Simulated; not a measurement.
# O3BaZr, r2SCAN: a self-consistent calculation at fixed positions

Program: an electronic-structure code (development build), plane waves with its own PAW datasets. The cell is a known structure type with other elements put in, at an estimated volume, with no exact symmetry. It was generated, and needn't be a real material.

## Input

Lengths are in Å, energies in eV and positions fractional. Keys for the starting density, mixing and convergence are left out.

```yaml
crystal:
  lattice:
    - [4.11271148, 0.00516235, -0.01525068]
    - [0.00516235, 4.20289727, 0.01405602]
    - [-0.01525068, 0.01405602, 4.14628057]
  atoms:
    - { symbol: O, position: [0.024662, 0.522076, 0.481735] }
    - { symbol: O, position: [0.486151, 0.000549, 0.51269] }
    - { symbol: O, position: [0.487582, 0.477441, 0.988143] }
    - { symbol: Ba, position: [0.993078, 0.019706, 0.01314] }
    - { symbol: Zr, position: [0.52711, 0.51248, 0.478143] }
kpoints:
  mp_grid: { grid: [5, 4, 4], shift: [0.0, 0.0, 0.0] }
magnetization:
  spin_polarized: false
scf:
  occupations: { method: fermi_dirac }
  lower_state_search: "off"
hamiltonian:
  pseudopotentials: { kind: paw }
  xc: r2scan
basis:
  ecutwfc: 500
```

## Result

- Free energy: -11875.1141 eV per cell, -2375.0228 eV per atom (its zero depends on the PAW datasets)
- Energy extrapolated to zero smearing: -11875.1141 eV per cell
- Valence electrons: 40
- k-points at the start of the run: 42
- Spin: not polarised

Electrons near each atom are the smooth valence density's integral over a sphere (radii in Å: O 0.95, Ba 1.40, Zr 1.40). The spheres may overlap, only waves up to 11 Å⁻¹ are summed, and the values aren't ionic charges.

| Atom | Electrons |
|---|---|
| O 1 | 5.80 |
| O 2 | 5.76 |
| O 3 | 5.78 |
| Ba 4 | 7.39 |
| Zr 5 | 10.51 |

Long-wave Fourier components of the smooth valence density, as its integral over the cell times exp(-iG·r), in electrons:

| h k l | d, Å | Re | Im |
|---|---|---|---|
| 0 1 0 | 4.203 | -7.63 | -0.10 |
| 0 0 1 | 4.146 | -7.61 | -1.31 |
| 1 0 0 | 4.113 | -7.61 | -0.15 |
| 0 1 1 | 2.962 | 4.59 | -1.05 |
| 1 1 0 | 2.943 | 4.41 | 0.24 |
| 0 1 -1 | 2.942 | 4.24 | -3.17 |
| 1 -1 0 | 2.936 | 4.41 | -0.61 |
| 1 0 -1 | 2.931 | 4.25 | 0.62 |
| 1 0 1 | 2.909 | 4.43 | -0.79 |
| 1 -1 -1 | 2.407 | 9.06 | 1.13 |
| 1 1 -1 | 2.401 | 9.03 | 1.34 |
| 1 1 1 | 2.399 | 8.87 | 0.62 |
| 1 -1 1 | 2.385 | 8.99 | 0.42 |
| 0 2 0 | 2.101 | 14.3 | -0.83 |

This state isn't known to be the ground state.
